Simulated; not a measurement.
# Cl8V2, PBE: a self-consistent calculation at fixed positions

Program: an electronic-structure code (development build), plane waves with its own PAW datasets. The cell is a known structure type with other elements put in, then strained and with its atoms displaced. It was generated, and needn't be a real material.

## Input

Lengths are in Å, energies in eV and positions fractional. Keys for the starting density, mixing and convergence are left out.

```yaml
crystal:
  lattice:
    - [-0.010346, 6.768235, -0.047697]
    - [3.896334, -3.420987, 4.405072]
    - [4.217686, 3.408644, -4.438254]
  atoms:
    - { symbol: Cl, position: [0.666665, 0.181188, 0.854932] }
    - { symbol: Cl, position: [0.336163, 0.803488, 0.140434] }
    - { symbol: Cl, position: [0.258864, 0.740362, 0.691658] }
    - { symbol: Cl, position: [0.214403, 0.272134, 0.314102] }
    - { symbol: Cl, position: [0.7346, 0.259174, 0.303161] }
    - { symbol: Cl, position: [0.765756, 0.725251, 0.69162] }
    - { symbol: Cl, position: [0.223797, 0.241744, 0.807784] }
    - { symbol: Cl, position: [0.777792, 0.744618, 0.168973] }
    - { symbol: V, position: [0.242069, 0.014813, 0.993676] }
    - { symbol: V, position: [0.788091, 0.999321, 0.993932] }
kpoints:
  mp_grid: { grid: [4, 3, 3], shift: [0.5, 0.5, 0.5] }
magnetization:
  spin_polarized: false
scf:
  occupations: { method: fermi_dirac }
  lower_state_search: "off"
hamiltonian:
  pseudopotentials: { kind: paw }
  xc: pbe
basis:
  ecutwfc: 420
```

## Result

- Free energy: -14470.5926 eV per cell, -1447.0593 eV per atom (its zero depends on the PAW datasets)
- Energy extrapolated to zero smearing: -14470.5394 eV per cell
- Valence electrons: 82
- k-points at the start of the run: 18
- Spin: not polarised

Electrons near each atom are the smooth valence density's integral over a sphere (radii in Å: Cl 1.28, V 1.40). The spheres may overlap, only waves up to 11 Å⁻¹ are summed, and the values aren't ionic charges.

| Atom | Electrons |
|---|---|
| Cl 1 | 6.25 |
| Cl 2 | 6.19 |
| Cl 3 | 6.12 |
| Cl 4 | 6.11 |
| Cl 5 | 6.12 |
| Cl 6 | 6.12 |
| Cl 7 | 6.18 |
| Cl 8 | 6.15 |
| V 9 | 12.12 |
| V 10 | 12.14 |

Long-wave Fourier components of the smooth valence density, as the integral over the cell of the density times exp(-iG·r), in electrons:

| h k l | d, Å | Re | Im |
|---|---|---|---|
| 0 0 1 | 6.089 | 26.2 | 1.33 |
| 0 1 0 | 5.840 | 24.3 | -0.72 |
| 1 -1 1 | 5.400 | 3.18 | 0.33 |
| 1 0 0 | 5.327 | 0.27 | -0.18 |
| 1 -1 0 | 5.205 | 3.61 | 0.26 |
| 1 0 1 | 5.186 | 2.61 | 0.40 |
| 0 1 -1 | 4.397 | 25.7 | -1.44 |
| 0 1 1 | 4.053 | 19.8 | 1.37 |
| 1 -1 2 | 3.418 | -0.10 | -0.34 |
| 1 0 -1 | 3.385 | -1.70 | 0.62 |
| 2 -1 1 | 3.384 | -16.3 | 0.31 |
| 1 -2 1 | 3.333 | 1.54 | -0.19 |
| 1 1 0 | 3.293 | -1.33 | -0.72 |
| 1 0 2 | 3.278 | 1.77 | 0.43 |

This state isn't known to be the ground state.
